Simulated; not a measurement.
# Sn2Au4O8, a composed functional: a self-consistent calculation at fixed positions

Program: an electronic-structure code (development build), plane waves with its own PAW datasets. The cell is a known structure type with other elements put in, at an estimated volume. It was generated, and needn't be a real material.

## Input

Lengths are in Å, energies in eV and positions fractional. Keys for the starting density, mixing and convergence are left out.

```yaml
crystal:
  lattice:
    - [6.120231, 0.0, 0.0]
    - [-2.837826, 6.019493, 0.0]
    - [-1.790118, -1.611168, 5.004598]
  atoms:
    - { symbol: Sn, position: [0.75, 0.8609, 0.143] }
    - { symbol: Sn, position: [0.25, 0.1391, 0.857] }
    - { symbol: Au, position: [0.0, 0.5, 0.5] }
    - { symbol: Au, position: [0.5, 0.0, 0.5] }
    - { symbol: Au, position: [0.0, 0.5, 0.0] }
    - { symbol: Au, position: [0.5, 0.5, 0.5] }
    - { symbol: O, position: [0.598, 0.282, 0.35] }
    - { symbol: O, position: [0.402, 0.718, 0.65] }
    - { symbol: O, position: [0.336, 0.5, 0.12] }
    - { symbol: O, position: [0.664, 0.5, 0.88] }
    - { symbol: O, position: [0.163, 0.85, 0.176] }
    - { symbol: O, position: [0.837, 0.15, 0.824] }
    - { symbol: O, position: [0.127, 0.274, 0.481] }
    - { symbol: O, position: [0.873, 0.726, 0.519] }
kpoints:
  mp_grid: { grid: [4, 3, 4], shift: [0.0, 0.0, 0.5] }
magnetization:
  spin_polarized: false
scf:
  occupations: { method: fermi_dirac }
  lower_state_search: "off"
hamiltonian:
  pseudopotentials: { kind: paw }
  xc: { exchange: r2scan, correlation: pbesol }
basis:
  ecutwfc: 500
```

## Result

- Free energy: -69348.2626 eV per cell, -4953.4473 eV per atom (its zero depends on the PAW datasets)
- Energy extrapolated to zero smearing: -69348.1586 eV per cell
- Valence electrons: 152
- k-points at the start of the run: 24
- Spin: not polarised

Electrons near each atom are the smooth valence density's integral over a sphere (radii in Å: Sn 1.40, Au 1.40, O 0.95). The spheres may overlap, only waves up to 11 Å⁻¹ are summed, and the values aren't ionic charges.

| Atom | Electrons |
|---|---|
| Sn 1 | 11.92 |
| Sn 2 | 11.92 |
| Au 3 | 18.34 |
| Au 4 | 18.19 |
| Au 5 | 18.34 |
| Au 6 | 18.45 |
| O 7 | 5.73 |
| O 8 | 5.73 |
| O 9 | 5.74 |
| O 10 | 5.74 |
| O 11 | 5.68 |
| O 12 | 5.68 |
| O 13 | 5.70 |
| O 14 | 5.70 |

Long-wave Fourier components of the smooth valence density, as its integral over the cell times exp(-iG·r), in electrons:

| h k l | d, Å | Re | Im |
|---|---|---|---|
| 0 1 0 | 5.730 | -26.1 | 0.00 |
| 1 -1 0 | 5.306 | -11.0 | 0.00 |
| 1 0 0 | 5.028 | -1.08 | 0.00 |
| 0 0 1 | 5.005 | -21.8 | 0.00 |
| 1 0 -1 | 4.651 | 20.0 | 0.00 |
| 0 1 -1 | 4.517 | -4.41 | 0.00 |
| 1 -1 -1 | 3.967 | 6.71 | 0.00 |
| 1 -1 1 | 3.384 | 7.56 | 0.00 |
| 1 1 -1 | 3.337 | -15.0 | 0.00 |
| 0 1 1 | 3.301 | 13.8 | 0.00 |
| 1 -2 0 | 3.290 | 4.02 | 0.00 |
| 1 1 0 | 3.093 | -23.8 | 0.00 |
| 1 0 1 | 2.978 | 23.8 | 0.00 |
| 2 -1 -1 | 2.956 | -27.2 | 0.00 |

This state isn't known to be the ground state.
